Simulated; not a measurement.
# Y2Cl2Cr2O8, r2SCAN: a self-consistent calculation at fixed positions

Program: an electronic-structure code (development build), plane waves with its own PAW datasets. The cell is a known structure type with other elements put in, then strained and with its atoms displaced. It was generated, and needn't be a real material.

## Input

Lengths are in Å, energies in eV and positions fractional. Keys for the starting density, mixing and convergence are left out.

```yaml
crystal:
  lattice:
    - [5.029614, 3.528435, 0.020197]
    - [5.005971, -3.495004, 0.044049]
    - [1.935783, 0.02814, -6.363164]
  atoms:
    - { symbol: "Y", position: [0.215965, 0.22047, 0.884064] }
    - { symbol: "Y", position: [0.783554, 0.794114, 0.100793] }
    - { symbol: Cl, position: [0.003748, 0.026413, 0.245546] }
    - { symbol: Cl, position: [0.984542, 0.989893, 0.768371] }
    - { symbol: Cr, position: [0.356733, 0.368734, 0.280252] }
    - { symbol: Cr, position: [0.638099, 0.640614, 0.72729] }
    - { symbol: O, position: [0.29009, 0.301793, 0.540906] }
    - { symbol: O, position: [0.728385, 0.697472, 0.463617] }
    - { symbol: O, position: [0.453693, 0.467877, 0.783416] }
    - { symbol: O, position: [0.5374, 0.519199, 0.209889] }
    - { symbol: O, position: [0.506087, 0.889454, 0.842384] }
    - { symbol: O, position: [0.109184, 0.481232, 0.16304] }
    - { symbol: O, position: [0.483016, 0.128399, 0.142903] }
    - { symbol: O, position: [0.892083, 0.505405, 0.846743] }
kpoints:
  mp_grid: { grid: [3, 3, 3], shift: [0.0, 0.0, 0.0] }
magnetization:
  spin_polarized: false
scf:
  occupations: { method: fermi_dirac, width: 0.1077 }
  lower_state_search: "off"
hamiltonian:
  pseudopotentials: { kind: paw }
  xc: r2scan
basis:
  ecutwfc: 500
```

## Result

- Free energy: -21213.9620 eV per cell, -1515.2830 eV per atom (its zero depends on the PAW datasets)
- Energy extrapolated to zero smearing: -21213.9610 eV per cell
- Valence electrons: 112
- k-points at the start of the run: 14
- Spin: not polarised

Electrons near each atom are the smooth valence density's integral over a sphere (radii in Å: Y 1.40, Cl 1.28, Cr 1.40, O 0.95). The spheres may overlap, only waves up to 11 Å⁻¹ are summed, and the values aren't ionic charges.

| Atom | Electrons |
|---|---|
| Y 1 | 8.96 |
| Y 2 | 8.84 |
| Cl 3 | 6.28 |
| Cl 4 | 6.32 |
| Cr 5 | 16.16 |
| Cr 6 | 15.54 |
| O 7 | 5.71 |
| O 8 | 5.64 |
| O 9 | 5.62 |
| O 10 | 5.73 |
| O 11 | 5.72 |
| O 12 | 5.70 |
| O 13 | 5.70 |
| O 14 | 5.70 |

Long-wave Fourier components of the smooth valence density, as its integral over the cell times exp(-iG·r), in electrons:

| h k l | d, Å | Re | Im |
|---|---|---|---|
| 0 0 1 | 6.375 | 14.9 | 1.03 |
| 1 0 0 | 5.684 | -15.3 | -0.44 |
| 0 1 0 | 5.660 | -17.8 | -1.77 |
| 1 1 0 | 4.810 | -23.6 | 1.60 |
| 1 0 1 | 4.665 | -6.13 | -0.17 |
| 0 1 1 | 4.621 | -5.65 | 0.57 |
| 1 1 1 | 4.506 | 21.3 | -1.47 |
| 0 1 -1 | 3.928 | 16.1 | -0.98 |
| 1 0 -1 | 3.918 | 12.5 | 1.42 |
| 1 -1 0 | 3.512 | 46.1 | 1.23 |
| 1 1 -1 | 3.402 | -30.9 | 0.86 |
| 0 0 2 | 3.188 | -29.7 | 1.11 |
| 1 1 2 | 3.094 | -6.15 | 0.84 |
| 1 -1 1 | 3.085 | -8.24 | 0.16 |

This state isn't known to be the ground state.
